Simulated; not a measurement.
# Cl4Ag10S8P, a composed functional: a self-consistent calculation at fixed positions

Program: an electronic-structure code (development build), plane waves with its own PAW datasets. The cell is a crystal's, with a point defect. It was generated, and needn't be a real material.

## Input

Lengths are in Å, energies in eV and positions fractional. Keys for the starting density, mixing and convergence are left out.

```yaml
crystal:
  lattice:
    - [-7.123711, -0.01332, 0.036539]
    - [-0.05631, -5.322907, 9.490169]
    - [-0.005415, 5.501613, 3.269458]
  atoms:
    - { symbol: Cl, position: [0.485096, 0.14654, 0.807464] }
    - { symbol: Cl, position: [0.49314, 0.645622, 0.29236] }
    - { symbol: Cl, position: [0.49981, 0.465536, 0.830943] }
    - { symbol: Cl, position: [0.508423, 0.956025, 0.297273] }
    - { symbol: Ag, position: [0.785969, 0.327421, 0.702684] }
    - { symbol: Ag, position: [0.746981, 0.850698, 0.221904] }
    - { symbol: Ag, position: [0.208278, 0.025517, 0.66183] }
    - { symbol: Ag, position: [0.206747, 0.530539, 0.137651] }
    - { symbol: Ag, position: [0.21729, 0.344666, 0.735421] }
    - { symbol: Ag, position: [0.240727, 0.838345, 0.212895] }
    - { symbol: Ag, position: [0.772952, 0.033147, 0.630568] }
    - { symbol: Ag, position: [0.798134, 0.530913, 0.132407] }
    - { symbol: S, position: [0.009408, 0.05897, 0.358127] }
    - { symbol: S, position: [0.981219, 0.560004, 0.851585] }
    - { symbol: S, position: [0.002694, 0.190877, 0.912108] }
    - { symbol: S, position: [0.010093, 0.713646, 0.407741] }
    - { symbol: Ag, position: [0.51096, 0.2075, 0.193238] }
    - { symbol: Ag, position: [0.489451, 0.696696, 0.711449] }
    - { symbol: S, position: [0.779602, 0.326193, 0.348792] }
    - { symbol: S, position: [0.770129, 0.823348, 0.831312] }
    - { symbol: S, position: [0.24545, 0.314348, 0.335341] }
    - { symbol: S, position: [0.234993, 0.826227, 0.82544] }
    - { symbol: P, position: [0.004531, 0.218954, 0.252935] }
kpoints:
  mp_grid: { grid: [3, 2, 3], shift: [0.0, 0.5, 0.0] }
magnetization:
  spin_polarized: false
scf:
  occupations: { method: gaussian, width: 0.0161 }
  lower_state_search: "off"
hamiltonian:
  pseudopotentials: { kind: paw }
  xc: { exchange: { rpbe: 0.73, b88: 0.27 }, correlation: pbe }
total_charge: -1
basis:
  ecutwfc: 420
```

## Result

- Free energy: -88340.0727 eV per cell, -3840.8727 eV per atom (its zero depends on the PAW datasets)
- Energy extrapolated to zero smearing: -88340.0713 eV per cell
- Valence electrons: 272
- k-points at the start of the run: 9
- Spin: not polarised

Electrons near each atom are the smooth valence density's integral over a sphere (radii in Å: Cl 1.28, Ag 1.40, S 1.32, P 1.39). The spheres may overlap, only waves up to 11 Å⁻¹ are summed, and the values aren't ionic charges.

| Atom | Electrons |
|---|---|
| Cl 1 | 6.26 |
| Cl 2 | 6.24 |
| Cl 3 | 6.26 |
| Cl 4 | 6.50 |
| Ag 5 | 18.13 |
| Ag 6 | 18.26 |
| Ag 7 | 18.11 |
| Ag 8 | 17.99 |
| Ag 9 | 18.01 |
| Ag 10 | 18.11 |
| Ag 11 | 18.01 |
| Ag 12 | 18.11 |
| S 13 | 5.82 |
| S 14 | 5.28 |
| S 15 | 5.40 |
| S 16 | 5.10 |
| Ag 17 | 18.05 |
| Ag 18 | 17.99 |
| S 19 | 5.63 |
| S 20 | 5.12 |
| S 21 | 5.53 |
| S 22 | 5.27 |
| P 23 | 5.69 |

Long-wave Fourier components of the smooth valence density, as its integral over the cell times exp(-iG·r), in electrons:

| h k l | d, Å | Re | Im |
|---|---|---|---|
| 0 1 0 | 10.877 | 2.32 | -4.88 |
| 1 0 0 | 7.123 | -7.43 | -0.66 |
| 0 0 1 | 6.398 | 5.15 | -2.00 |
| 1 1 0 | 5.988 | 0.31 | -5.58 |
| 1 -1 0 | 5.931 | -7.30 | 11.0 |
| 0 1 1 | 5.576 | -3.32 | 12.6 |
| 0 1 -1 | 5.455 | -61.6 | 5.57 |
| 0 2 0 | 5.439 | -2.04 | 12.7 |
| 1 0 1 | 4.764 | 1.14 | -4.00 |
| 1 0 -1 | 4.756 | -6.00 | -6.87 |
| 1 1 1 | 4.405 | 11.2 | 24.3 |
| 1 -1 -1 | 4.376 | 13.9 | -28.4 |
| 1 2 0 | 4.345 | 26.2 | 13.8 |
| 1 1 -1 | 4.339 | -40.9 | -5.32 |

This state isn't known to be the ground state.
